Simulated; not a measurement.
# O8Hg2S2, PBE: a self-consistent calculation at fixed positions

Program: an electronic-structure code (development build), plane waves with its own PAW datasets. The cell is strained, with displaced atoms. It was generated, and needn't be a real material.

## Input

Lengths are in Å, energies in eV and positions fractional. Keys for the starting density, mixing and convergence are left out.

```yaml
crystal:
  lattice:
    - [4.843054, 0.008809, -0.032976]
    - [0.008875, 4.818322, -0.062397]
    - [-0.045353, -0.085176, 6.542158]
  atoms:
    - { symbol: O, position: [0.690014, 0.046985, 0.990134] }
    - { symbol: O, position: [0.296586, 0.575526, 0.503713] }
    - { symbol: O, position: [0.352651, 0.699955, 0.000904] }
    - { symbol: O, position: [0.629659, 0.183423, 0.504636] }
    - { symbol: O, position: [0.801092, 0.670111, 0.191054] }
    - { symbol: O, position: [0.778733, 0.648221, 0.793315] }
    - { symbol: O, position: [0.201293, 0.139273, 0.676054] }
    - { symbol: O, position: [0.180369, 0.133608, 0.303167] }
    - { symbol: Hg, position: [0.165427, 0.281479, 0.000687] }
    - { symbol: Hg, position: [0.795606, 0.736689, 0.494484] }
    - { symbol: S, position: [0.672174, 0.767144, 0.007946] }
    - { symbol: S, position: [0.315149, 0.228701, 0.50611] }
kpoints:
  mp_grid: { grid: [4, 4, 3], shift: [0.0, 0.5, 0.5] }
magnetization:
  spin_polarized: false
scf:
  occupations: { method: fermi_dirac }
  lower_state_search: "off"
hamiltonian:
  pseudopotentials: { kind: paw }
  xc: pbe
basis:
  ecutwfc: 420
```

## Result

- Free energy: -33959.0284 eV per cell, -2829.9190 eV per atom (its zero depends on the PAW datasets)
- Energy extrapolated to zero smearing: -33959.0281 eV per cell
- Valence electrons: 100
- k-points at the start of the run: 24
- Spin: not polarised

Electrons near each atom are the smooth valence density's integral over a sphere (radii in Å: O 0.95, Hg 1.40, S 1.32). The spheres may overlap, only waves up to 11 Å⁻¹ are summed, and the values aren't ionic charges.

| Atom | Electrons |
|---|---|
| O 1 | 6.11 |
| O 2 | 5.68 |
| O 3 | 5.79 |
| O 4 | 5.84 |
| O 5 | 6.05 |
| O 6 | 5.84 |
| O 7 | 6.16 |
| O 8 | 5.87 |
| Hg 9 | 18.41 |
| Hg 10 | 18.65 |
| S 11 | 10.11 |
| S 12 | 9.71 |

Long-wave Fourier components of the smooth valence density, as the integral over the cell of the density times exp(-iG·r), in electrons:

| h k l | d, Å | Re | Im |
|---|---|---|---|
| 0 0 1 | 6.540 | -0.93 | -0.22 |
| 1 0 0 | 4.843 | 5.41 | 1.27 |
| 0 1 0 | 4.817 | -1.55 | 2.35 |
| 0 1 -1 | 3.928 | -1.23 | -10.8 |
| 1 0 -1 | 3.918 | 2.57 | -10.9 |
| 1 0 1 | 3.867 | 2.51 | -14.1 |
| 0 1 1 | 3.831 | 0.80 | -12.0 |
| 1 1 0 | 3.421 | -35.5 | -2.19 |
| 1 -1 0 | 3.409 | 31.7 | 4.96 |
| 0 0 2 | 3.270 | 36.3 | -1.17 |
| 1 1 -1 | 3.067 | -1.71 | -10.7 |
| 1 -1 1 | 3.034 | -3.96 | 17.8 |
| 1 -1 -1 | 3.013 | -4.23 | 19.6 |
| 1 1 1 | 2.997 | -1.36 | -9.88 |

This state isn't known to be the ground state.
